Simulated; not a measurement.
# SmSi2Ir2, a composed functional: a self-consistent calculation at fixed positions

Program: an electronic-structure code (development build), plane waves with its own PAW datasets. The cell is a known structure type with other elements put in, at an estimated volume. It was generated, and needn't be a real material.

## Input

Lengths are in Å, energies in eV and positions fractional. Keys for the starting density, mixing and convergence are left out.

```yaml
crystal:
  lattice:
    - [0.0, 4.256698, 0.0]
    - [4.256698, 0.0, 0.0]
    - [2.128349, 2.128349, -4.929289]
  atoms:
    - { symbol: Sm, position: [0.0, 0.0, 0.0] }
    - { symbol: Si, position: [0.375, 0.375, 0.25] }
    - { symbol: Si, position: [0.625, 0.625, 0.75] }
    - { symbol: Ir, position: [0.75, 0.25, 0.5] }
    - { symbol: Ir, position: [0.25, 0.75, 0.5] }
kpoints:
  mp_grid: { grid: [5, 5, 4], shift: [0.0, 0.0, 0.5] }
magnetization:
  spin_polarized: false
scf:
  occupations: { method: fermi_dirac }
  lower_state_search: "off"
hamiltonian:
  pseudopotentials: { kind: paw }
  xc: { exchange: slater, correlation: pbe }
basis:
  ecutwfc: 420
```

## Result

- Free energy: -32314.6776 eV per cell, -6462.9355 eV per atom (its zero depends on the PAW datasets)
- Energy extrapolated to zero smearing: -32314.2593 eV per cell
- Valence electrons: 58
- k-points at the start of the run: 30
- Spin: not polarised

Electrons near each atom are the smooth valence density's integral over a sphere (radii in Å: Sm 1.40, Si 1.40, Ir 1.40). The spheres may overlap, only waves up to 11 Å⁻¹ are summed, and the values aren't ionic charges.

| Atom | Electrons |
|---|---|
| Sm 1 | 13.64 |
| Si 2 | 3.76 |
| Si 3 | 3.76 |
| Ir 4 | 16.05 |
| Ir 5 | 16.05 |

Long-wave Fourier components of the smooth valence density, as its integral over the cell times exp(-iG·r), in electrons:

| h k l | d, Å | Re | Im |
|---|---|---|---|
| 0 0 1 | 4.929 | -15.2 | 0.00 |
| 0 1 0 | 3.908 | 8.12 | 0.00 |
| 0 1 1 | 3.908 | 8.12 | 0.00 |
| 1 0 0 | 3.908 | 8.12 | 0.00 |
| 1 0 1 | 3.908 | 8.12 | 0.00 |
| 1 1 1 | 3.010 | -9.22 | 0.00 |
| 1 -1 0 | 3.010 | -9.22 | 0.00 |
| 0 1 2 | 2.601 | 8.23 | 0.00 |
| 0 1 -1 | 2.601 | 8.23 | 0.00 |
| 1 0 2 | 2.601 | 8.23 | 0.00 |
| 1 0 -1 | 2.601 | 8.23 | 0.00 |
| 1 1 0 | 2.569 | 23.8 | 0.00 |
| 1 1 2 | 2.569 | 23.8 | 0.00 |
| 1 -1 1 | 2.569 | 23.8 | 0.00 |

This state isn't known to be the ground state.
